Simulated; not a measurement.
# B3Pt9Li3, a composed functional: a self-consistent calculation at fixed positions

Program: an electronic-structure code (development build), plane waves with its own PAW datasets. The cell is disordered. It was generated, and needn't be a real material.

## Input

Lengths are in Å, energies in eV and positions fractional. Keys for the starting density, mixing and convergence are left out.

```yaml
crystal:
  lattice:
    - [5.711792, -1.172784, 0.157966]
    - [-0.584382, 5.713359, 0.123618]
    - [0.242818, -0.992706, 6.5765]
  atoms:
    - { symbol: B, position: [0.331902, 0.370185, 0.538022] }
    - { symbol: B, position: [0.658933, 0.683686, 0.706924] }
    - { symbol: B, position: [0.219592, 0.365135, 0.844541] }
    - { symbol: Pt, position: [0.894924, 0.487404, 0.508214] }
    - { symbol: Pt, position: [0.226448, 0.447519, 0.240833] }
    - { symbol: Pt, position: [0.2993, 0.081867, 0.008792] }
    - { symbol: Pt, position: [0.837403, 0.104519, 0.246277] }
    - { symbol: Pt, position: [0.010304, 0.753574, 0.211571] }
    - { symbol: Pt, position: [0.848645, 0.480796, 0.888613] }
    - { symbol: Li, position: [0.510669, 0.755381, 0.017733] }
    - { symbol: Li, position: [0.627755, 0.408276, 0.221132] }
    - { symbol: Li, position: [0.547572, 0.775878, 0.428205] }
    - { symbol: Pt, position: [0.249862, 0.723821, 0.72704] }
    - { symbol: Pt, position: [0.886097, 0.042523, 0.856146] }
    - { symbol: Pt, position: [0.539708, 0.156734, 0.667845] }
kpoints:
  mp_grid: { grid: [3, 4, 3], shift: [0.5, 0.0, 0.5] }
magnetization:
  spin_polarized: false
scf:
  occupations: { method: cold, width: 0.0283 }
  lower_state_search: "off"
hamiltonian:
  pseudopotentials: { kind: paw }
  xc: { exchange: b88, correlation: none }
basis:
  ecutwfc: 420
```

## Result

- Free energy: -112953.4105 eV per cell, -7530.2274 eV per atom (its zero depends on the PAW datasets)
- Energy extrapolated to zero smearing: -112953.4105 eV per cell
- Valence electrons: 180
- k-points at the start of the run: 19
- Spin: not polarised

Electrons near each atom are the smooth valence density's integral over a sphere (radii in Å: B 1.15, Pt 1.40, Li 1.40). The spheres may overlap, only waves up to 11 Å⁻¹ are summed, and the values aren't ionic charges.

| Atom | Electrons |
|---|---|
| B 1 | 2.55 |
| B 2 | 2.65 |
| B 3 | 2.71 |
| Pt 4 | 17.37 |
| Pt 5 | 17.33 |
| Pt 6 | 17.27 |
| Pt 7 | 17.20 |
| Pt 8 | 17.26 |
| Pt 9 | 17.30 |
| Li 10 | 3.31 |
| Li 11 | 3.55 |
| Li 12 | 3.33 |
| Pt 13 | 17.26 |
| Pt 14 | 17.14 |
| Pt 15 | 17.16 |

Long-wave Fourier components of the smooth valence density, as its integral over the cell times exp(-iG·r), in electrons:

| h k l | d, Å | Re | Im |
|---|---|---|---|
| 0 0 1 | 6.588 | 16.1 | 6.02 |
| 1 0 0 | 5.557 | 30.0 | 3.11 |
| 0 1 0 | 5.449 | -3.96 | -8.94 |
| 1 -1 0 | 4.620 | -28.8 | -8.97 |
| 0 1 -1 | 4.442 | 19.7 | -8.71 |
| 1 0 1 | 4.371 | 3.34 | -26.4 |
| 1 0 -1 | 4.134 | 13.5 | 10.3 |
| 1 -1 1 | 4.056 | 30.5 | -24.6 |
| 0 1 1 | 3.991 | 19.5 | 3.43 |
| 1 -1 -1 | 3.557 | 2.54 | 14.9 |
| 1 1 0 | 3.425 | 0.21 | 15.5 |
| 0 0 2 | 3.294 | -27.6 | 0.10 |
| 1 1 -1 | 3.081 | -11.6 | -10.2 |
| 1 1 1 | 2.998 | 18.0 | -4.92 |

This state isn't known to be the ground state.
